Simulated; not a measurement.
# Eu2As2Mn2F2, PBE: a self-consistent calculation at fixed positions

Program: an electronic-structure code (development build), plane waves with its own PAW datasets. The cell is strained, with displaced atoms. It was generated, and needn't be a real material.

## Input

Lengths are in Å, energies in eV and positions fractional. Keys for the starting density, mixing and convergence are left out.

```yaml
crystal:
  lattice:
    - [4.101582, 0.000297, -0.000378]
    - [0.000297, 4.09942, -0.000716]
    - [-0.000832, -0.001577, 9.037826]
  atoms:
    - { symbol: Eu, position: [0.480473, 0.036903, 0.323712] }
    - { symbol: Eu, position: [0.979897, 0.506826, 0.652749] }
    - { symbol: As, position: [0.987331, 0.492102, 0.179583] }
    - { symbol: As, position: [0.498402, 0.973569, 0.85583] }
    - { symbol: Mn, position: [0.986258, 0.994858, 0.997304] }
    - { symbol: Mn, position: [0.517167, 0.540835, 0.003776] }
    - { symbol: F, position: [0.520109, 0.497746, 0.502205] }
    - { symbol: F, position: [0.941753, 0.047996, 0.501155] }
kpoints:
  mp_grid: { grid: [5, 5, 2], shift: [0.0, 0.0, 0.5] }
magnetization:
  spin_polarized: false
scf:
  occupations: { method: fermi_dirac }
  lower_state_search: "off"
hamiltonian:
  pseudopotentials: { kind: paw }
  xc: pbe
basis:
  ecutwfc: 420
```

## Result

- Free energy: -36653.2931 eV per cell, -4581.6616 eV per atom (its zero depends on the PAW datasets)
- Energy extrapolated to zero smearing: -36652.3127 eV per cell
- Valence electrons: 108
- k-points at the start of the run: 25
- Spin: not polarised

Electrons near each atom are the smooth valence density's integral over a sphere (radii in Å: Eu 1.40, As 1.40, Mn 1.40, F 0.96). The spheres may overlap, only waves up to 11 Å⁻¹ are summed, and the values aren't ionic charges.

| Atom | Electrons |
|---|---|
| Eu 1 | 14.69 |
| Eu 2 | 14.69 |
| As 3 | 14.15 |
| As 4 | 14.36 |
| Mn 5 | 14.47 |
| Mn 6 | 14.55 |
| F 7 | 6.71 |
| F 8 | 6.71 |

Long-wave Fourier components of the smooth valence density, as its integral over the cell times exp(-iG·r), in electrons:

| h k l | d, Å | Re | Im |
|---|---|---|---|
| 0 0 1 | 9.038 | 14.0 | -2.82 |
| 0 0 2 | 4.519 | 14.8 | 0.23 |
| 1 0 0 | 4.102 | -0.38 | 6.26 |
| 0 1 0 | 4.099 | -0.36 | 0.69 |
| 1 0 -1 | 3.735 | -1.70 | -1.07 |
| 1 0 1 | 3.735 | -4.79 | 0.00 |
| 0 1 -1 | 3.734 | 9.01 | 6.73 |
| 0 1 1 | 3.733 | -0.39 | 7.43 |
| 1 0 -2 | 3.037 | -4.67 | 38.1 |
| 1 0 2 | 3.037 | 1.12 | -28.9 |
| 0 1 -2 | 3.037 | 1.50 | -32.7 |
| 0 1 2 | 3.036 | 2.01 | 37.6 |
| 0 0 3 | 3.013 | 9.66 | 11.0 |
| 1 1 0 | 2.900 | -7.81 | -5.47 |

This state isn't known to be the ground state.
